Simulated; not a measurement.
# Bi2P2O8, a composed functional: a self-consistent calculation at fixed positions

Program: an electronic-structure code (development build), plane waves with its own PAW datasets. The cell is disordered. It was generated, and needn't be a real material.

## Input

Lengths are in Å, energies in eV and positions fractional. Keys for the starting density, mixing and convergence are left out.

```yaml
crystal:
  lattice:
    - [5.467683, 1.232268, 1.003312]
    - [1.352226, 5.942607, -1.15211]
    - [-2.231185, -0.202113, 5.187572]
  atoms:
    - { symbol: Bi, position: [0.341553, 0.540241, 0.569504] }
    - { symbol: Bi, position: [0.62817, 0.883561, 0.522146] }
    - { symbol: P, position: [0.925587, 0.421849, 0.672387] }
    - { symbol: P, position: [0.345763, 0.07791, 0.062607] }
    - { symbol: O, position: [0.617504, 0.55405, 0.086019] }
    - { symbol: O, position: [0.662175, 0.260121, 0.244945] }
    - { symbol: O, position: [0.047251, 0.13253, 0.308456] }
    - { symbol: O, position: [0.894309, 0.223555, 0.951245] }
    - { symbol: O, position: [0.873054, 0.877883, 0.177186] }
    - { symbol: O, position: [0.258328, 0.778917, 0.171257] }
    - { symbol: O, position: [0.513038, 0.265869, 0.885861] }
    - { symbol: O, position: [0.053292, 0.000436, 0.623549] }
kpoints:
  mp_grid: { grid: [4, 3, 4], shift: [0.0, 0.0, 0.0] }
magnetization:
  spin_polarized: false
scf:
  occupations: { method: tetrahedron }
  lower_state_search: "off"
hamiltonian:
  pseudopotentials: { kind: paw }
  xc: { exchange: { rpbe: 0.81, slater: 0.19 }, correlation: pbe }
basis:
  ecutwfc: 420
```

## Result

- Free energy: -30650.9850 eV per cell, -2554.2487 eV per atom (its zero depends on the PAW datasets)
- Valence electrons: 88
- k-points at the start of the run: 26
- Spin: not polarised

Electrons near each atom are the smooth valence density's integral over a sphere (radii in Å: Bi 1.40, P 1.39, O 0.95). The spheres may overlap, only waves up to 11 Å⁻¹ are summed, and the values aren't ionic charges.

| Atom | Electrons |
|---|---|
| Bi 1 | 12.51 |
| Bi 2 | 12.51 |
| P 3 | 3.90 |
| P 4 | 3.83 |
| O 5 | 5.24 |
| O 6 | 5.27 |
| O 7 | 5.26 |
| O 8 | 5.24 |
| O 9 | 5.24 |
| O 10 | 5.28 |
| O 11 | 5.34 |
| O 12 | 5.33 |

Long-wave Fourier components of the smooth valence density, as its integral over the cell times exp(-iG·r), in electrons:

| h k l | d, Å | Re | Im |
|---|---|---|---|
| 0 1 0 | 5.577 | 6.23 | -1.66 |
| 0 0 1 | 5.362 | -7.41 | -5.56 |
| 1 0 0 | 5.214 | -7.41 | 4.53 |
| 1 1 0 | 4.691 | 16.9 | 1.34 |
| 0 1 -1 | 4.396 | -5.04 | -4.49 |
| 1 1 -1 | 4.232 | 9.66 | -0.15 |
| 1 0 -1 | 4.004 | -1.73 | 7.32 |
| 1 0 1 | 3.519 | 6.11 | 2.85 |
| 0 1 1 | 3.489 | 1.03 | -16.2 |
| 1 -1 0 | 3.289 | 7.05 | 10.1 |
| 1 1 1 | 3.092 | 2.58 | -9.27 |
| 1 2 -1 | 2.967 | 3.69 | 8.81 |
| 1 2 0 | 2.906 | -9.73 | -9.27 |
| 1 -1 1 | 2.872 | -7.81 | -16.0 |

This state isn't known to be the ground state.
